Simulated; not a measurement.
# NiCl2, PBEsol: a self-consistent calculation at fixed positions

Program: an electronic-structure code (development build), plane waves with its own PAW datasets. The cell is a slab in vacuum. It was generated, and needn't be a real material.

## Input

Lengths are in Å, energies in eV and positions fractional. Keys for the starting density, mixing and convergence are left out.

```yaml
crystal:
  lattice:
    - [7.072135, 0.0, 0.0]
    - [0.029474, -3.49037, 0.0]
    - [0.0, 0.0, 17.34153754]
  atoms:
    - { symbol: Ni, position: [0.880297, 0.784383, 0.49015262] }
    - { symbol: Cl, position: [0.672315, 0.303098, 0.50984738] }
    - { symbol: Cl, position: [0.138604, 0.188144, 0.50464006] }
kpoints:
  mp_grid: { grid: [3, 5, 1], shift: [0.5, 0.5, 0.0] }
magnetization:
  spin_polarized: false
scf:
  occupations: { method: fermi_dirac }
  lower_state_search: "off"
hamiltonian:
  pseudopotentials: { kind: paw }
  xc: pbesol
efield:
  axis: 3
  dipole_correction: true
basis:
  ecutwfc: 420
```

## Result

- Free energy: -7926.8227 eV per cell, -2642.2742 eV per atom (its zero depends on the PAW datasets)
- Energy extrapolated to zero smearing: -7926.7214 eV per cell
- Valence electrons: 32
- k-points at the start of the run: 8
- Spin: not polarised

Electrons near each atom are the smooth valence density's integral over a sphere (radii in Å: Ni 1.38, Cl 1.28). The spheres may overlap, only waves up to 11 Å⁻¹ are summed, and the values aren't ionic charges.

| Atom | Electrons |
|---|---|
| Ni 1 | 17.22 |
| Cl 2 | 6.14 |
| Cl 3 | 6.07 |

Long-wave Fourier components of the smooth valence density, as its integral over the cell times exp(-iG·r), in electrons:

| h k l | d, Å | Re | Im |
|---|---|---|---|
| 0 0 1 | 17.341 | -31.5 | -0.46 |
| 0 0 2 | 8.671 | 29.9 | 0.94 |
| 1 0 0 | 7.072 | 13.4 | 12.2 |
| 1 0 1 | 6.548 | -12.7 | -12.8 |
| 1 0 -1 | 6.548 | -13.7 | -11.2 |
| 0 0 3 | 5.780 | -27.5 | -1.45 |
| 1 0 2 | 5.480 | 11.8 | 13.1 |
| 1 0 -2 | 5.480 | 13.8 | 10.1 |
| 1 0 3 | 4.476 | -10.7 | -13.2 |
| 1 0 -3 | 4.476 | -13.5 | -8.79 |
| 0 0 4 | 4.335 | 24.7 | 2.00 |
| 1 0 4 | 3.696 | 9.38 | 12.9 |
| 1 0 -4 | 3.696 | 13.1 | 7.44 |
| 2 0 0 | 3.536 | -2.15 | 6.73 |

This state isn't known to be the ground state.
